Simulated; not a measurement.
# H4Gd2N2, r2SCAN: a self-consistent calculation at fixed positions

Program: an electronic-structure code (development build), plane waves with its own PAW datasets. The cell is a known structure type with other elements put in, at an estimated volume. It was generated, and needn't be a real material.

## Input

Lengths are in Å, energies in eV and positions fractional. Keys for the starting density, mixing and convergence are left out.

```yaml
crystal:
  lattice:
    - [4.41460747, 0.0, 0.0]
    - [0.0, 3.75809563, 0.0]
    - [-0.60536675, 0.0, 5.95975871]
  atoms:
    - { symbol: H, position: [0.29, 0.04, 0.88] }
    - { symbol: H, position: [0.71, 0.54, 0.12] }
    - { symbol: H, position: [0.71, 0.96, 0.12] }
    - { symbol: H, position: [0.29, 0.46, 0.88] }
    - { symbol: Gd, position: [0.228, 0.25, 0.295] }
    - { symbol: Gd, position: [0.772, 0.75, 0.705] }
    - { symbol: "N", position: [0.289, 0.25, 0.778] }
    - { symbol: "N", position: [0.711, 0.75, 0.222] }
kpoints:
  mp_grid: { grid: [4, 5, 3], shift: [0.0, 0.0, 0.5] }
magnetization:
  spin_polarized: false
scf:
  occupations: { method: fermi_dirac, width: 0.0667 }
hamiltonian:
  pseudopotentials: { kind: paw }
  xc: r2scan
basis:
  ecutwfc: 500
```

## Result

- Free energy: -19511.8667 eV per cell, -2438.9833 eV per atom (its zero depends on the PAW datasets)
- Energy extrapolated to zero smearing: -19511.8414 eV per cell
- Valence electrons: 50
- k-points at the start of the run: 31 (the crystal's symmetry wasn't imposed)
- Spin: not polarised

Electrons near each atom are the smooth valence density's integral over a sphere (radii in Å: H 0.66, Gd 1.40, N 1.02). The spheres may overlap, only waves up to 11 Å⁻¹ are summed, and the values aren't ionic charges.

| Atom | Electrons |
|---|---|
| H 1 | 1.02 |
| H 2 | 1.02 |
| H 3 | 1.02 |
| H 4 | 1.02 |
| Gd 5 | 15.85 |
| Gd 6 | 15.85 |
| N 7 | 5.25 |
| N 8 | 5.25 |

Long-wave Fourier components of the smooth valence density, as its integral over the cell times exp(-iG·r), in electrons:

| h k l | d, Å | Re | Im |
|---|---|---|---|
| 0 0 1 | 5.960 | -4.53 | 0.00 |
| 1 0 0 | 4.392 | 0.95 | 0.00 |
| 1 0 -1 | 3.720 | 12.5 | 0.00 |
| 1 0 1 | 3.376 | -14.9 | 0.00 |
| 0 1 1 | 3.179 | -13.5 | 0.00 |
| 0 1 -1 | 3.179 | 13.5 | 0.00 |
| 0 0 2 | 2.980 | -24.2 | 0.00 |
| 1 1 0 | 2.855 | -27.2 | 0.00 |
| 1 -1 0 | 2.855 | 27.2 | 0.00 |
| 1 1 -1 | 2.644 | 7.92 | 0.00 |
| 1 -1 -1 | 2.644 | -7.88 | 0.00 |
| 1 0 -2 | 2.591 | -14.6 | 0.00 |
| 1 1 1 | 2.512 | -0.28 | 0.00 |
| 1 -1 1 | 2.512 | 0.32 | 0.00 |

This state isn't known to be the ground state.
